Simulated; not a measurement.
# AuCl2, PBE: a self-consistent calculation at fixed positions

Program: an electronic-structure code (development build), plane waves with its own PAW datasets. The cell is a known structure type with other elements put in, at an estimated volume. It was generated, and needn't be a real material.

## Input

Lengths are in Å, energies in eV and positions fractional. Keys for the starting density, mixing and convergence are left out.

```yaml
crystal:
  lattice:
    - [3.717974, 0.0, 0.0]
    - [-1.858987, 3.219862, 0.0]
    - [-1.858987, 1.073287, 5.620417]
  atoms:
    - { symbol: Au, position: [0.0, 0.0, 0.0] }
    - { symbol: Cl, position: [0.25, 0.75, 0.75] }
    - { symbol: Cl, position: [0.75, 0.25, 0.25] }
kpoints:
  mp_grid: { grid: [6, 6, 3], shift: [0.0, 0.0, 0.5] }
magnetization:
  spin_polarized: false
scf:
  occupations: { method: fermi_dirac }
  lower_state_search: "off"
hamiltonian:
  pseudopotentials: { kind: paw }
  xc: pbe
basis:
  ecutwfc: 420
```

## Result

- Free energy: -15308.3208 eV per cell, -5102.7736 eV per atom (its zero depends on the PAW datasets)
- Energy extrapolated to zero smearing: -15308.2427 eV per cell
- Valence electrons: 33
- k-points at the start of the run: 34
- Spin: not polarised

Electrons near each atom are the smooth valence density's integral over a sphere (radii in Å: Au 1.40, Cl 1.28). The spheres may overlap, only waves up to 11 Å⁻¹ are summed, and the values aren't ionic charges.

| Atom | Electrons |
|---|---|
| Au 1 | 17.73 |
| Cl 2 | 6.18 |
| Cl 3 | 6.18 |

Long-wave Fourier components of the smooth valence density, as its integral over the cell times exp(-iG·r), in electrons:

| h k l | d, Å | Re | Im |
|---|---|---|---|
| 0 0 1 | 5.620 | 16.2 | 0.00 |
| 0 1 0 | 3.163 | 12.2 | 0.00 |
| 1 -1 -1 | 3.163 | 12.2 | 0.00 |
| 1 0 0 | 3.163 | 12.2 | 0.00 |
| 0 1 1 | 3.008 | 4.76 | 0.00 |
| 1 -1 0 | 3.008 | 4.76 | 0.00 |
| 1 0 -1 | 3.008 | 4.76 | 0.00 |
| 0 0 2 | 2.810 | 4.79 | 0.00 |
| 0 1 -1 | 2.559 | 15.3 | 0.00 |
| 1 0 1 | 2.559 | 15.3 | 0.00 |
| 1 -1 -2 | 2.559 | 15.3 | 0.00 |
| 0 1 2 | 2.329 | 8.87 | 0.00 |
| 1 0 -2 | 2.329 | 8.87 | 0.00 |
| 1 -1 1 | 2.329 | 8.87 | 0.00 |

This state isn't known to be the ground state.
